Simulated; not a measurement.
# Ba2CuBrO2, r2SCAN +U: a self-consistent calculation at fixed positions

Program: an electronic-structure code (development build), plane waves with its own PAW datasets. The cell is a known structure type with other elements put in, then strained and with its atoms displaced. It was generated, and needn't be a real material.

## Input

Lengths are in Å, energies in eV and positions fractional. Keys for the starting density, mixing and convergence are left out.

```yaml
crystal:
  lattice:
    - [2.236565, 3.666658, -0.023935]
    - [-2.174324, 3.630723, 0.022531]
    - [-0.124526, -2.43427, 9.631341]
  atoms:
    - { symbol: Ba, position: [0.238876, 0.25509, 0.763327] }
    - { symbol: Ba, position: [0.737692, 0.741532, 0.243625] }
    - { symbol: Cu, position: [0.494923, 0.494517, 0.501349] }
    - { symbol: Br, position: [0.010676, 0.980688, 0.998079] }
    - { symbol: O, position: [0.419569, 0.45964, 0.306036] }
    - { symbol: O, position: [0.589123, 0.536666, 0.687335] }
kpoints:
  mp_grid: { grid: [5, 5, 2], shift: [0.0, 0.5, 0.5] }
magnetization:
  spin_polarized: true
scf:
  occupations: { method: fermi_dirac }
hamiltonian:
  pseudopotentials: { kind: paw }
  xc: r2scan
  hubbard:
    projectors: all-electron-ortho-atomic
    sites:
      - { species: Cu, l: d, u_eff: 5.56 }
      - { species: O, l: p, u_eff: 0.0 }
    v: [{ species: [Cu, O], l: [d, p], v: 1.59, r_cut: 2.152 }]
basis:
  ecutwfc: 500
```

## Result

- Free energy: -22497.7015 eV per cell, -3749.6169 eV per atom (its zero depends on the PAW datasets)
- Energy extrapolated to zero smearing: -22497.7015 eV per cell
- Valence electrons: 58
- k-points at the start of the run: 25
- Spin: collinear, with every site's spin moment under 0.01 μB

Electrons near each atom are the smooth valence density's integral over a sphere (radii in Å: Ba 1.40, Cu 1.40, Br 1.40, O 0.95). The spheres may overlap, only waves up to 11 Å⁻¹ are summed, and the values aren't ionic charges.

| Atom | Electrons |
|---|---|
| Ba 1 | 7.39 |
| Ba 2 | 7.41 |
| Cu 3 | 19.08 |
| Br 4 | 6.16 |
| O 5 | 5.67 |
| O 6 | 5.69 |

Long-wave Fourier components of the smooth valence density, as its integral over the cell times exp(-iG·r), in electrons:

| h k l | d, Å | Re | Im |
|---|---|---|---|
| 0 0 1 | 9.629 | -15.2 | 0.11 |
| 0 0 2 | 4.815 | 1.36 | 0.04 |
| 1 0 0 | 3.761 | -20.8 | -0.54 |
| 0 1 0 | 3.724 | -22.3 | -0.17 |
| 1 0 -1 | 3.694 | 18.4 | -0.97 |
| 1 1 -1 | 3.620 | -21.2 | -0.69 |
| 0 1 -1 | 3.611 | 16.2 | 0.74 |
| 1 1 0 | 3.537 | 17.5 | 0.39 |
| 0 1 1 | 3.350 | 28.3 | 0.82 |
| 1 0 1 | 3.339 | 25.4 | 0.59 |
| 1 1 -2 | 3.256 | 25.7 | 2.37 |
| 0 0 3 | 3.210 | -4.61 | 1.16 |
| 1 0 -2 | 3.203 | -9.84 | -1.34 |
| 0 1 -2 | 3.118 | -7.11 | -0.65 |

This state isn't known to be the ground state.
